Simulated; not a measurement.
# As2Rh2Ce2, r2SCAN +U: a self-consistent calculation at fixed positions

Program: an electronic-structure code (development build), plane waves with its own PAW datasets. The cell is a known structure type with other elements put in, then strained and with its atoms displaced. It was generated, and needn't be a real material.

## Input

Lengths are in Å, energies in eV and positions fractional. Keys for the starting density, mixing and convergence are left out.

```yaml
crystal:
  lattice:
    - [-0.002295, 4.111617, 0.000251]
    - [4.111361, -0.002295, -0.000205]
    - [2.054899, 2.054212, -7.3442]
  atoms:
    - { symbol: As, position: [0.981903, 0.982701, 1.9e-05], spin: 0.0 }
    - { symbol: As, position: [0.747353, 0.28196, 0.516], spin: 0.0 }
    - { symbol: Rh, position: [0.180715, 0.206609, 0.657823], spin: 1.0 }
    - { symbol: Rh, position: [0.925626, 0.409755, 0.164688], spin: -1.0 }
    - { symbol: Ce, position: [0.598855, 0.630879, 0.833598], spin: 1.0 }
    - { symbol: Ce, position: [0.294014, 0.86132, 0.341695], spin: -1.0 }
kpoints:
  mp_grid: { grid: [5, 5, 3], shift: [0.0, 0.0, 0.5] }
magnetization:
  spin_polarized: true
scf:
  occupations: { method: fermi_dirac }
hamiltonian:
  pseudopotentials: { kind: paw }
  xc: r2scan
  hubbard:
    projectors: atomic
    sites: [{ species: Ce, l: f, u: 2.94, j: 0.69 }]
basis:
  ecutwfc: 500
```

## Result

- Free energy: -35745.2545 eV per cell, -5957.5424 eV per atom (its zero depends on the PAW datasets)
- Energy extrapolated to zero smearing: -35745.2004 eV per cell
- Valence electrons: 88
- k-points at the start of the run: 38
- Spin: collinear
- Total spin moment of the cell: about 0.0 μB

Electrons near each atom are the smooth valence density's integral over a sphere (radii in Å: As 1.40, Rh 1.40, Ce 1.40). The spheres may overlap, only waves up to 11 Å⁻¹ are summed, and the values aren't ionic charges. The spin moments are the program's own, from other spheres that don't overlap.

| Atom | Electrons | Spin moment, μB |
|---|---|---|
| As 1 | 14.52 | 0.00 |
| As 2 | 14.64 | 0.00 |
| Rh 3 | 16.66 | -0.01 |
| Rh 4 | 16.52 | 0.02 |
| Ce 5 | 9.34 | 0.98 |
| Ce 6 | 9.33 | -0.99 |

Long-wave Fourier components of the smooth valence density, as its integral over the cell times exp(-iG·r), in electrons:

| h k l | d, Å | Re | Im |
|---|---|---|---|
| 0 0 1 | 7.344 | -0.93 | 1.30 |
| 1 0 0 | 3.959 | 21.3 | 4.63 |
| 1 0 1 | 3.959 | 18.0 | -4.07 |
| 0 1 1 | 3.959 | 7.56 | 20.3 |
| 0 1 0 | 3.959 | 1.67 | -19.7 |
| 0 0 2 | 3.672 | 6.04 | -13.7 |
| 1 0 -1 | 3.149 | 6.44 | 10.0 |
| 0 1 2 | 3.149 | -11.8 | 0.97 |
| 1 0 2 | 3.148 | 5.07 | -4.26 |
| 0 1 -1 | 3.148 | -2.37 | 9.00 |
| 1 -1 0 | 2.909 | 0.45 | -0.25 |
| 1 1 1 | 2.906 | -0.61 | 0.29 |
| 1 -1 -1 | 2.705 | 14.2 | -18.7 |
| 1 -1 1 | 2.704 | 9.70 | 24.5 |

This state isn't known to be the ground state. An open f shell has many self-consistent states, and a run often ends in a higher one.
